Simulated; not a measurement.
# Pb2Ag2Br2S2, PBE: a self-consistent calculation at fixed positions

Program: an electronic-structure code (development build), plane waves with its own PAW datasets. The cell is a known structure type with other elements put in, at an estimated volume. It was generated, and needn't be a real material.

## Input

Lengths are in Å, energies in eV and positions fractional. Keys for the starting density, mixing and convergence are left out.

```yaml
crystal:
  lattice:
    - [4.137378, 0.0, 0.0]
    - [0.0, 4.137378, 0.0]
    - [0.0, 0.0, 11.504841]
  atoms:
    - { symbol: Pb, position: [0.25, 0.25, 0.8912] }
    - { symbol: Pb, position: [0.75, 0.75, 0.1088] }
    - { symbol: Ag, position: [0.25, 0.25, 0.3447] }
    - { symbol: Ag, position: [0.75, 0.75, 0.6553] }
    - { symbol: Br, position: [0.25, 0.25, 0.596] }
    - { symbol: Br, position: [0.75, 0.75, 0.404] }
    - { symbol: S, position: [0.75, 0.25, 0.0] }
    - { symbol: S, position: [0.25, 0.75, 0.0] }
kpoints:
  mp_grid: { grid: [4, 4, 2], shift: [0.5, 0.5, 0.5] }
magnetization:
  spin_polarized: false
scf:
  occupations: { method: fermi_dirac, width: 0.0509 }
  lower_state_search: "off"
hamiltonian:
  pseudopotentials: { kind: paw }
  xc: pbe
basis:
  ecutwfc: 420
```

## Result

- Free energy: -46360.7394 eV per cell, -5795.0924 eV per atom (its zero depends on the PAW datasets)
- Energy extrapolated to zero smearing: -46360.7231 eV per cell
- Valence electrons: 92
- k-points at the start of the run: 3
- Spin: not polarised

Electrons near each atom are the smooth valence density's integral over a sphere (radii in Å: Pb 1.40, Ag 1.40, Br 1.40, S 1.32). The spheres may overlap, only waves up to 11 Å⁻¹ are summed, and the values aren't ionic charges.

| Atom | Electrons |
|---|---|
| Pb 1 | 12.41 |
| Pb 2 | 12.41 |
| Ag 3 | 17.78 |
| Ag 4 | 17.78 |
| Br 5 | 6.02 |
| Br 6 | 6.02 |
| S 7 | 5.85 |
| S 8 | 5.85 |

Long-wave Fourier components of the smooth valence density, as its integral over the cell times exp(-iG·r), in electrons:

| h k l | d, Å | Re | Im |
|---|---|---|---|
| 0 0 1 | 11.505 | 0.43 | 0.00 |
| 0 0 2 | 5.752 | 5.83 | 0.00 |
| 0 1 1 | 3.893 | -7.65 | 0.00 |
| 0 1 -1 | 3.893 | 7.65 | 0.00 |
| 1 0 1 | 3.893 | -7.65 | 0.00 |
| 1 0 -1 | 3.893 | 7.65 | 0.00 |
| 0 0 3 | 3.835 | 29.3 | 0.00 |
| 0 1 2 | 3.359 | 35.2 | 0.00 |
| 0 1 -2 | 3.359 | -35.2 | 0.00 |
| 1 0 2 | 3.359 | 35.2 | 0.00 |
| 1 0 -2 | 3.359 | -35.2 | 0.00 |
| 1 1 0 | 2.926 | -39.7 | 0.00 |
| 1 -1 0 | 2.926 | 39.7 | 0.00 |
| 0 0 4 | 2.876 | -29.8 | 0.00 |

This state isn't known to be the ground state.
